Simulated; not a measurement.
# Zr2Fe4, a composed functional: a self-consistent calculation at fixed positions

Program: an electronic-structure code (development build), plane waves with its own PAW datasets. The cell is disordered. It was generated, and needn't be a real material.

## Input

Lengths are in Å, energies in eV and positions fractional. Keys for the starting density, mixing and convergence are left out.

```yaml
crystal:
  lattice:
    - [4.656663, 0.204648, -0.869774]
    - [0.366652, 4.917734, -0.303881]
    - [0.09883, -0.387459, 4.316349]
  atoms:
    - { symbol: Zr, position: [0.671743, 0.700271, 0.243527] }
    - { symbol: Zr, position: [0.473034, 0.161396, 0.678096] }
    - { symbol: Fe, position: [0.93163, 0.491042, 0.755972] }
    - { symbol: Fe, position: [0.878559, 0.178826, 0.184485] }
    - { symbol: Fe, position: [0.367603, 0.66616, 0.684403] }
    - { symbol: Fe, position: [0.98893, 0.9993, 0.675779] }
kpoints:
  mp_grid: { grid: [4, 4, 4], shift: [0.0, 0.5, 0.0] }
magnetization:
  spin_polarized: false
scf:
  occupations: { method: fermi_dirac }
  lower_state_search: "off"
hamiltonian:
  pseudopotentials: { kind: paw }
  xc: { exchange: pbe, correlation: pbe }
basis:
  ecutwfc: 420
```

## Result

- Free energy: -26286.5422 eV per cell, -4381.0904 eV per atom (its zero depends on the PAW datasets)
- Energy extrapolated to zero smearing: -26286.3670 eV per cell
- Valence electrons: 88
- k-points at the start of the run: 32
- Spin: not polarised

Electrons near each atom are the smooth valence density's integral over a sphere (radii in Å: Zr 1.40, Fe 1.40). The spheres may overlap, only waves up to 11 Å⁻¹ are summed, and the values aren't ionic charges.

| Atom | Electrons |
|---|---|
| Zr 1 | 10.28 |
| Zr 2 | 10.33 |
| Fe 3 | 15.86 |
| Fe 4 | 15.79 |
| Fe 5 | 16.07 |
| Fe 6 | 16.25 |

Long-wave Fourier components of the smooth valence density, as its integral over the cell times exp(-iG·r), in electrons:

| h k l | d, Å | Re | Im |
|---|---|---|---|
| 0 1 0 | 4.859 | 0.98 | -0.31 |
| 1 0 0 | 4.651 | 14.3 | 12.3 |
| 0 0 1 | 4.239 | -8.75 | 24.5 |
| 1 1 0 | 3.552 | 15.8 | -11.7 |
| 0 1 -1 | 3.423 | 4.51 | 0.46 |
| 1 0 -1 | 3.393 | -12.6 | 4.04 |
| 1 -1 0 | 3.196 | -2.62 | 14.3 |
| 1 1 -1 | 3.054 | 1.02 | -4.48 |
| 0 1 1 | 3.006 | -10.5 | -12.1 |
| 1 0 1 | 2.925 | 19.2 | 10.3 |
| 1 -1 -1 | 2.572 | -12.1 | 8.15 |
| 1 -1 1 | 2.533 | 3.76 | -5.07 |
| 1 1 1 | 2.480 | -7.33 | -1.81 |
| 0 2 0 | 2.429 | 3.13 | -21.7 |

This state isn't known to be the ground state.
